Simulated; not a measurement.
# S2K2N2, PBE: a self-consistent calculation at fixed positions

Program: an electronic-structure code (development build), plane waves with its own PAW datasets. The cell is a known structure type with other elements put in, at an estimated volume. It was generated, and needn't be a real material.

## Input

Lengths are in Å, energies in eV and positions fractional. Keys for the starting density, mixing and convergence are left out.

```yaml
crystal:
  lattice:
    - [3.935231, 0.0, 0.0]
    - [-1.967616, 3.408014, 0.0]
    - [0.0, 0.0, 8.981365]
  atoms:
    - { symbol: S, position: [0.3333, 0.6667, 0.25] }
    - { symbol: S, position: [0.6666, 0.3333, 0.75] }
    - { symbol: K, position: [0.0, 0.0, 0.0] }
    - { symbol: K, position: [0.0, 0.0, 0.5] }
    - { symbol: "N", position: [0.3333, 0.6667, 0.75] }
    - { symbol: "N", position: [0.6666, 0.3333, 0.25] }
kpoints:
  mp_grid: { grid: [5, 5, 2], shift: [0.0, 0.0, 0.5] }
magnetization:
  spin_polarized: false
scf:
  occupations: { method: fermi_dirac }
  lower_state_search: "off"
hamiltonian:
  pseudopotentials: { kind: paw }
  xc: pbe
basis:
  ecutwfc: 420
```

## Result

- Free energy: -5643.6771 eV per cell, -940.6129 eV per atom (its zero depends on the PAW datasets)
- Energy extrapolated to zero smearing: -5643.5971 eV per cell
- Valence electrons: 40
- k-points at the start of the run: 9
- Spin: not polarised

Electrons near each atom are the smooth valence density's integral over a sphere (radii in Å: S 1.32, K 1.40, N 1.02). The spheres may overlap, only waves up to 11 Å⁻¹ are summed, and the values aren't ionic charges.

| Atom | Electrons |
|---|---|
| S 1 | 5.06 |
| S 2 | 5.06 |
| K 3 | 7.86 |
| K 4 | 7.86 |
| N 5 | 4.36 |
| N 6 | 4.36 |

Long-wave Fourier components of the smooth valence density, as its integral over the cell times exp(-iG·r), in electrons:

| h k l | d, Å | Re | Im |
|---|---|---|---|
| 0 0 2 | 4.491 | -3.14 | 0.00 |
| 0 1 0 | 3.408 | 4.32 | 0.00 |
| 1 0 0 | 3.408 | 4.32 | 0.00 |
| 1 -1 0 | 3.408 | 4.32 | 0.00 |
| 0 1 1 | 3.186 | -1.16 | 0.00 |
| 0 1 -1 | 3.186 | 1.16 | 0.00 |
| 1 0 1 | 3.186 | 1.16 | 0.00 |
| 1 0 -1 | 3.186 | -1.16 | 0.00 |
| 1 -1 1 | 3.186 | -1.16 | 0.00 |
| 1 -1 -1 | 3.186 | 1.16 | 0.00 |
| 0 1 2 | 2.715 | 14.2 | 0.00 |
| 0 1 -2 | 2.715 | 14.2 | 0.00 |
| 1 0 2 | 2.715 | 14.2 | 0.00 |
| 1 0 -2 | 2.715 | 14.2 | 0.00 |

This state isn't known to be the ground state.
